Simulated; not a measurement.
# Ca4Ga4Pt4, a composed functional: a self-consistent calculation at fixed positions

Program: an electronic-structure code (development build), plane waves with its own PAW datasets. The cell is a slab in vacuum. It was generated, and needn't be a real material.

## Input

Lengths are in Å, energies in eV and positions fractional. Keys for the starting density, mixing and convergence are left out.

```yaml
crystal:
  lattice:
    - [7.792598, 0.0, 0.0]
    - [-0.117329, 8.763213, 0.0]
    - [0.0, 0.0, 20.3181457]
  atoms:
    - { symbol: Ca, position: [0.686749, 0.175193, 0.51972784] }
    - { symbol: Ca, position: [0.182568, 0.669155, 0.51742127] }
    - { symbol: Ca, position: [0.81004, 0.535498, 0.41834526] }
    - { symbol: Ca, position: [0.302729, 0.009256, 0.4266043] }
    - { symbol: Ga, position: [0.078708, 0.292426, 0.48184639] }
    - { symbol: Ga, position: [0.573669, 0.540665, 0.55260896] }
    - { symbol: Ga, position: [0.40284, 0.929751, 0.58165474] }
    - { symbol: Ga, position: [0.927212, 0.898043, 0.45805861] }
    - { symbol: Pt, position: [0.407614, 0.375521, 0.45842651] }
    - { symbol: Pt, position: [0.895473, 0.46802, 0.57409223] }
    - { symbol: Pt, position: [0.094513, 0.030738, 0.55779325] }
    - { symbol: Pt, position: [0.595667, 0.822475, 0.48201862] }
kpoints:
  mp_grid: { grid: [3, 2, 1], shift: [0.0, 0.5, 0.0] }
magnetization:
  spin_polarized: false
scf:
  occupations: { method: gaussian, width: 0.2048 }
  lower_state_search: "off"
hamiltonian:
  pseudopotentials: { kind: paw }
  xc: { exchange: slater, correlation: pbe }
efield:
  axis: 3
  dipole_correction: true
basis:
  ecutwfc: 420
```

## Result

- Free energy: -70301.8526 eV per cell, -5858.4877 eV per atom (its zero depends on the PAW datasets)
- Energy extrapolated to zero smearing: -70301.7859 eV per cell
- Valence electrons: 164
- k-points at the start of the run: 3
- Spin: not polarised

Electrons near each atom are the smooth valence density's integral over a sphere (radii in Å: Ca 1.40, Ga 1.40, Pt 1.40). The spheres may overlap, only waves up to 11 Å⁻¹ are summed, and the values aren't ionic charges.

| Atom | Electrons |
|---|---|
| Ca 1 | 8.32 |
| Ca 2 | 8.36 |
| Ca 3 | 8.29 |
| Ca 4 | 8.37 |
| Ga 5 | 11.78 |
| Ga 6 | 11.76 |
| Ga 7 | 11.77 |
| Ga 8 | 11.81 |
| Pt 9 | 16.74 |
| Pt 10 | 16.74 |
| Pt 11 | 16.77 |
| Pt 12 | 16.76 |

Long-wave Fourier components of the smooth valence density, as the integral over the cell of the density times exp(-iG·r), in electrons:

| h k l | d, Å | Re | Im |
|---|---|---|---|
| 0 0 1 | 20.318 | -153 | 6.61 |
| 0 0 2 | 10.159 | 123 | -11.0 |
| 0 1 0 | 8.763 | 1.21 | 1.77 |
| 0 1 1 | 8.047 | -2.18 | -1.04 |
| 0 1 -1 | 8.047 | -0.46 | -1.86 |
| 1 0 0 | 7.792 | 0.67 | -0.88 |
| 1 0 1 | 7.275 | -0.25 | 4.07 |
| 1 0 -1 | 7.275 | -0.21 | -2.42 |
| 0 0 3 | 6.773 | -82.1 | 11.6 |
| 0 1 2 | 6.636 | 3.13 | 0.27 |
| 0 1 -2 | 6.636 | 0.05 | 0.95 |
| 1 0 2 | 6.183 | -0.60 | -6.53 |
| 1 0 -2 | 6.183 | -1.21 | 5.24 |
| 1 -1 0 | 5.862 | 12.6 | -10.1 |

This state isn't known to be the ground state.
